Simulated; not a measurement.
# O2La2Se, PBE: a self-consistent calculation at fixed positions

Program: an electronic-structure code (development build), plane waves with its own PAW datasets. The cell is a crystal's, with a point defect. It was generated, and needn't be a real material.

## Input

Lengths are in Å, energies in eV and positions fractional. Keys for the starting density, mixing and convergence are left out.

```yaml
crystal:
  lattice:
    - [4.012458, -0.009258, -0.040235]
    - [-2.014246, 3.444151, 0.056508]
    - [-0.068953, 0.072012, 7.07014]
  atoms:
    - { symbol: O, position: [0.653414, 0.32662, 0.667526] }
    - { symbol: O, position: [0.339505, 0.690601, 0.338652] }
    - { symbol: La, position: [0.636675, 0.36616, 0.298895] }
    - { symbol: La, position: [0.312137, 0.60798, 0.717452] }
    - { symbol: Se, position: [0.969894, 0.994429, 0.985579] }
kpoints:
  mp_grid: { grid: [5, 5, 3], shift: [0.0, 0.5, 0.5] }
magnetization:
  spin_polarized: false
scf:
  occupations: { method: fermi_dirac }
  lower_state_search: "off"
hamiltonian:
  pseudopotentials: { kind: paw }
  xc: pbe
basis:
  ecutwfc: 420
```

## Result

- Free energy: -19113.4395 eV per cell, -3822.6879 eV per atom (its zero depends on the PAW datasets)
- Energy extrapolated to zero smearing: -19113.4393 eV per cell
- Valence electrons: 50
- k-points at the start of the run: 38
- Spin: not polarised

Electrons near each atom are the smooth valence density's integral over a sphere (radii in Å: O 0.95, La 1.40, Se 1.40). The spheres may overlap, only waves up to 11 Å⁻¹ are summed, and the values aren't ionic charges.

| Atom | Electrons |
|---|---|
| O 1 | 5.72 |
| O 2 | 5.71 |
| La 3 | 8.36 |
| La 4 | 8.39 |
| Se 5 | 15.19 |

Long-wave Fourier components of the smooth valence density, as the integral over the cell of the density times exp(-iG·r), in electrons:

| h k l | d, Å | Re | Im |
|---|---|---|---|
| 0 0 1 | 7.068 | 4.55 | 1.73 |
| 0 0 2 | 3.534 | -1.84 | 3.26 |
| 1 -1 0 | 3.472 | 4.41 | 1.29 |
| 1 0 0 | 3.459 | 0.97 | 1.27 |
| 0 1 0 | 3.439 | 0.51 | 0.08 |
| 1 -1 -1 | 3.151 | 15.8 | 1.45 |
| 0 1 1 | 3.118 | 16.4 | 0.59 |
| 1 0 -1 | 3.115 | 14.8 | 0.23 |
| 1 0 1 | 3.099 | 15.0 | 3.97 |
| 1 -1 1 | 3.083 | 12.6 | 3.04 |
| 0 1 -1 | 3.067 | 13.0 | 0.50 |
| 1 -1 -2 | 2.511 | 15.7 | 0.31 |
| 0 1 2 | 2.490 | 10.0 | 2.37 |
| 1 0 -2 | 2.480 | 10.4 | 1.13 |

This state isn't known to be the ground state.
